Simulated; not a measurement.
# CH4, r2SCAN: a self-consistent calculation at fixed positions

Program: an electronic-structure code (development build), plane waves with its own PAW datasets. The system is an isolated atom, molecule or cluster in a periodic box.

## Input

Lengths are in Å, energies in eV and positions fractional. Keys for the starting density, mixing and convergence are left out.

```yaml
crystal:
  lattice:
    - [9.661951, 0.0, 0.0]
    - [0.0, 9.659657, 0.0]
    - [0.0, 0.0, 9.695381]
  atoms:
    - { symbol: C, position: [0.479649866, 0.518986481, 0.497106227] }
    - { symbol: H, position: [0.458059636, 0.584360777, 0.58589226] }
    - { symbol: H, position: [0.453630684, 0.415639223, 0.519881806] }
    - { symbol: H, position: [0.415540522, 0.555873733, 0.41410774] }
    - { symbol: H, position: [0.584459478, 0.52788172, 0.46775263] }
kpoints:
  mp_grid: { grid: [1, 1, 1], shift: [0.0, 0.0, 0.0] }
magnetization:
  spin_polarized: false
scf:
  occupations: { method: fixed }
  lower_state_search: "off"
hamiltonian:
  pseudopotentials: { kind: paw }
  xc: r2scan
basis:
  ecutwfc: 500
```

## Result

- Free energy: -316.6501 eV per cell, -63.3300 eV per atom (its zero depends on the PAW datasets)
- Valence electrons: 8
- k-points at the start of the run: 1
- Spin: not polarised

Electrons near each atom are the smooth valence density's integral over a sphere (radii in Å: C 1.06, H 0.66). The spheres may overlap, only waves up to 11 Å⁻¹ are summed, and the values aren't ionic charges.

| Atom | Electrons |
|---|---|
| C 1 | 4.71 |
| H 2 | 0.88 |
| H 3 | 0.92 |
| H 4 | 0.89 |
| H 5 | 0.92 |

Long-wave Fourier components of the smooth valence density, as its integral over the cell times exp(-iG·r), in electrons:

| h k l | d, Å | Re | Im |
|---|---|---|---|
| 0 0 1 | 9.695 | -7.35 | -0.14 |
| 1 0 0 | 9.662 | -7.28 | -1.01 |
| 0 1 0 | 9.660 | -7.29 | 0.95 |
| 1 0 1 | 6.844 | 6.70 | 0.95 |
| 1 0 -1 | 6.844 | 6.70 | 0.80 |
| 0 1 1 | 6.843 | 6.72 | -0.63 |
| 0 1 -1 | 6.843 | 6.69 | -0.98 |
| 1 1 0 | 6.831 | 6.76 | 0.03 |
| 1 -1 0 | 6.831 | 6.52 | 1.72 |
| 1 1 1 | 5.584 | -6.20 | -0.18 |
| 1 1 -1 | 5.584 | -6.21 | 0.08 |
| 1 -1 1 | 5.584 | -6.02 | -1.57 |
| 1 -1 -1 | 5.584 | -6.04 | -1.39 |
| 0 0 2 | 4.848 | 5.71 | 0.24 |

This state isn't known to be the ground state.
